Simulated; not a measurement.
# Tl3Se3Sb, r2SCAN: a self-consistent calculation at fixed positions

Program: an electronic-structure code (development build), plane waves with its own PAW datasets. The cell is a known structure type with other elements put in, at an estimated volume. It was generated, and needn't be a real material.

## Input

Lengths are in Å, energies in eV and positions fractional. Keys for the starting density, mixing and convergence are left out.

```yaml
crystal:
  lattice:
    - [5.028699, 2.903317, 2.409567]
    - [-5.028699, 2.903317, 2.409567]
    - [0.0, -5.806645, 2.409567]
  atoms:
    - { symbol: Tl, position: [0.2052, 0.2052, 0.5896] }
    - { symbol: Tl, position: [0.5896, 0.2052, 0.2052] }
    - { symbol: Tl, position: [0.2052, 0.5896, 0.2052] }
    - { symbol: Se, position: [0.6532, 0.6532, 0.0376] }
    - { symbol: Se, position: [0.0376, 0.6532, 0.6532] }
    - { symbol: Se, position: [0.6532, 0.0376, 0.6532] }
    - { symbol: Sb, position: [0.745, 0.745, 0.745] }
kpoints:
  mp_grid: { grid: [3, 3, 3], shift: [0.5, 0.5, 0.5] }
magnetization:
  spin_polarized: false
scf:
  occupations: { method: gaussian, width: 0.0111 }
  lower_state_search: "off"
hamiltonian:
  pseudopotentials: { kind: paw }
  xc: r2scan
basis:
  ecutwfc: 500
```

## Result

- Free energy: -57308.8678 eV per cell, -8186.9811 eV per atom (its zero depends on the PAW datasets)
- Energy extrapolated to zero smearing: -57308.8678 eV per cell
- Valence electrons: 102
- k-points at the start of the run: 6
- Spin: not polarised

Electrons near each atom are the smooth valence density's integral over a sphere (radii in Å: Tl 1.40, Se 1.40, Sb 1.40). The spheres may overlap, only waves up to 11 Å⁻¹ are summed, and the values aren't ionic charges.

| Atom | Electrons |
|---|---|
| Tl 1 | 11.17 |
| Tl 2 | 11.17 |
| Tl 3 | 11.17 |
| Se 4 | 15.20 |
| Se 5 | 15.20 |
| Se 6 | 15.20 |
| Sb 7 | 13.66 |

Long-wave Fourier components of the smooth valence density, as the integral over the cell of the density times exp(-iG·r), in electrons:

| h k l | d, Å | Re | Im |
|---|---|---|---|
| 0 0 1 | 5.562 | -5.88 | 17.8 |
| 0 1 0 | 5.562 | -5.88 | 17.8 |
| 1 0 0 | 5.562 | -5.88 | 17.8 |
| 0 1 -1 | 5.029 | 0.14 | 0.00 |
| 1 0 -1 | 5.029 | 0.14 | 0.00 |
| 1 -1 0 | 5.029 | 0.14 | 0.00 |
| 1 1 -1 | 3.730 | 11.5 | 8.79 |
| 1 -1 1 | 3.730 | 11.5 | 8.79 |
| 1 -1 -1 | 3.730 | 11.5 | -8.79 |
| 0 1 1 | 3.338 | -24.3 | 20.8 |
| 1 0 1 | 3.338 | -24.3 | 20.8 |
| 1 1 0 | 3.338 | -24.3 | 20.8 |
| 0 1 -2 | 2.996 | -5.82 | -2.40 |
| 0 2 -1 | 2.996 | -5.82 | 2.40 |

This state isn't known to be the ground state.
